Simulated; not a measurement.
# Sn2Co2Y2, a composed functional: a self-consistent calculation at fixed positions

Program: an electronic-structure code (development build), plane waves with its own PAW datasets. The cell is a known structure type with other elements put in, then strained and with its atoms displaced. It was generated, and needn't be a real material.

## Input

Lengths are in Å, energies in eV and positions fractional. Keys for the starting density, mixing and convergence are left out.

```yaml
crystal:
  lattice:
    - [4.920497, 0.017484, 0.01778]
    - [-2.445107, 4.201596, -0.011291]
    - [0.022355, -0.003486, 6.112596]
  atoms:
    - { symbol: Sn, position: [0.355875, 0.683848, 0.748342] }
    - { symbol: Sn, position: [0.668736, 0.327924, 0.243334] }
    - { symbol: Co, position: [0.303004, 0.655814, 0.254164] }
    - { symbol: Co, position: [0.659306, 0.322837, 0.744115] }
    - { symbol: "Y", position: [0.006775, 0.998043, 0.02155] }
    - { symbol: "Y", position: [0.998038, 0.004049, 0.49241] }
kpoints:
  mp_grid: { grid: [3, 3, 2], shift: [0, 0, 0] }
magnetization:
  spin_polarized: false
scf:
  occupations: { method: fermi_dirac }
hamiltonian:
  pseudopotentials: { kind: paw }
  xc:
    exchange: pbe
    correlation: pbe
    exx: { coeff: 0.196, omega: 0.122 }
basis:
  ecutwfc: 420
```

## Result

The hybrid ran on the mesh above. Its free energy and density were then corrected to a 4×4×3 mesh, by adding the change that a PBE run showed between the two meshes.

- Free energy: -30005.6408 eV per cell, -5000.9401 eV per atom (its zero depends on the PAW datasets)
- Valence electrons: 84
- k-points at the start of the run: 10
- Spin: not polarised

Electrons near each atom are the smooth valence density's integral over a sphere (radii in Å: Sn 1.40, Co 1.39, Y 1.40). The spheres may overlap, only waves up to 11 Å⁻¹ are summed, and the values aren't ionic charges.

| Atom | Electrons |
|---|---|
| Sn 1 | 12.28 |
| Sn 2 | 12.33 |
| Co 3 | 16.43 |
| Co 4 | 16.37 |
| Y 5 | 8.92 |
| Y 6 | 8.95 |

Long-wave Fourier components of the smooth valence density, as its integral over the cell times exp(-iG·r), in electrons:

| h k l | d, Å | Re | Im |
|---|---|---|---|
| 0 0 1 | 6.112 | -0.69 | -1.62 |
| 1 0 0 | 4.261 | -9.63 | -0.85 |
| 1 -1 0 | 4.235 | -12.4 | -0.53 |
| 0 1 0 | 4.210 | -9.18 | -0.73 |
| 1 0 1 | 3.505 | -8.82 | -5.23 |
| 1 -1 1 | 3.492 | 6.82 | -0.14 |
| 1 0 -1 | 3.486 | 9.23 | 5.20 |
| 1 -1 -1 | 3.470 | -6.32 | -1.52 |
| 0 1 -1 | 3.469 | -6.69 | -1.13 |
| 0 1 1 | 3.465 | 7.15 | 1.04 |
| 0 0 2 | 3.056 | -31.9 | -2.07 |
| 1 0 2 | 2.490 | 26.9 | 0.42 |
| 1 -1 2 | 2.486 | 25.9 | 0.04 |
| 1 0 -2 | 2.477 | 23.6 | 0.56 |

This state isn't known to be the ground state.
